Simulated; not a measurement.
# SrTiHSi, r2SCAN: a self-consistent calculation at fixed positions

Program: an electronic-structure code (development build), plane waves with its own PAW datasets. The cell is a known structure type with other elements put in, at an estimated volume. It was generated, and needn't be a real material.

## Input

Lengths are in Å, energies in eV and positions fractional. Keys for the starting density, mixing and convergence are left out.

```yaml
crystal:
  lattice:
    - [2.06958972, 3.58463361, 0.0]
    - [-2.06958972, 3.58463361, 0.0]
    - [0.0, 0.0, 4.94406668]
  atoms:
    - { symbol: Sr, position: [0.0, 0.0, 0.0] }
    - { symbol: Ti, position: [0.6667, 0.6666, 0.5494] }
    - { symbol: H, position: [0.6667, 0.6666, 0.9031] }
    - { symbol: Si, position: [0.3333, 0.3334, 0.4444] }
kpoints:
  mp_grid: { grid: [5, 5, 4], shift: [0.0, 0.0, 0.5] }
magnetization:
  spin_polarized: false
scf:
  occupations: { method: fermi_dirac }
  lower_state_search: "off"
hamiltonian:
  pseudopotentials: { kind: paw }
  xc: r2scan
basis:
  ecutwfc: 500
```

## Result

- Free energy: -6715.5347 eV per cell, -1678.8837 eV per atom (its zero depends on the PAW datasets)
- Energy extrapolated to zero smearing: -6715.4861 eV per cell
- Valence electrons: 27
- k-points at the start of the run: 30
- Spin: not polarised

Electrons near each atom are the smooth valence density's integral over a sphere (radii in Å: Sr 1.40, Ti 1.40, H 0.66, Si 1.40). The spheres may overlap, only waves up to 11 Å⁻¹ are summed, and the values aren't ionic charges.

| Atom | Electrons |
|---|---|
| Sr 1 | 8.08 |
| Ti 2 | 11.06 |
| H 3 | 0.73 |
| Si 4 | 3.58 |

Long-wave Fourier components of the smooth valence density, as its integral over the cell times exp(-iG·r), in electrons:

| h k l | d, Å | Re | Im |
|---|---|---|---|
| 0 0 1 | 4.944 | -3.93 | 2.56 |
| 0 1 0 | 3.585 | 0.21 | 6.34 |
| 1 0 0 | 3.585 | 0.21 | 6.34 |
| 1 1 0 | 3.585 | 0.21 | -6.34 |
| 0 1 1 | 2.902 | 5.44 | -5.58 |
| 0 1 -1 | 2.902 | 10.5 | -3.30 |
| 1 0 1 | 2.902 | 5.43 | -5.58 |
| 1 0 -1 | 2.902 | 10.5 | -3.31 |
| 1 1 1 | 2.902 | 10.5 | 3.31 |
| 1 1 -1 | 2.902 | 5.43 | 5.58 |
| 0 0 2 | 2.472 | 9.22 | -2.57 |
| 1 2 0 | 2.070 | 8.10 | 0.00 |
| 1 -1 0 | 2.070 | 8.10 | 0.00 |
| 2 1 0 | 2.070 | 8.10 | 0.00 |

This state isn't known to be the ground state.
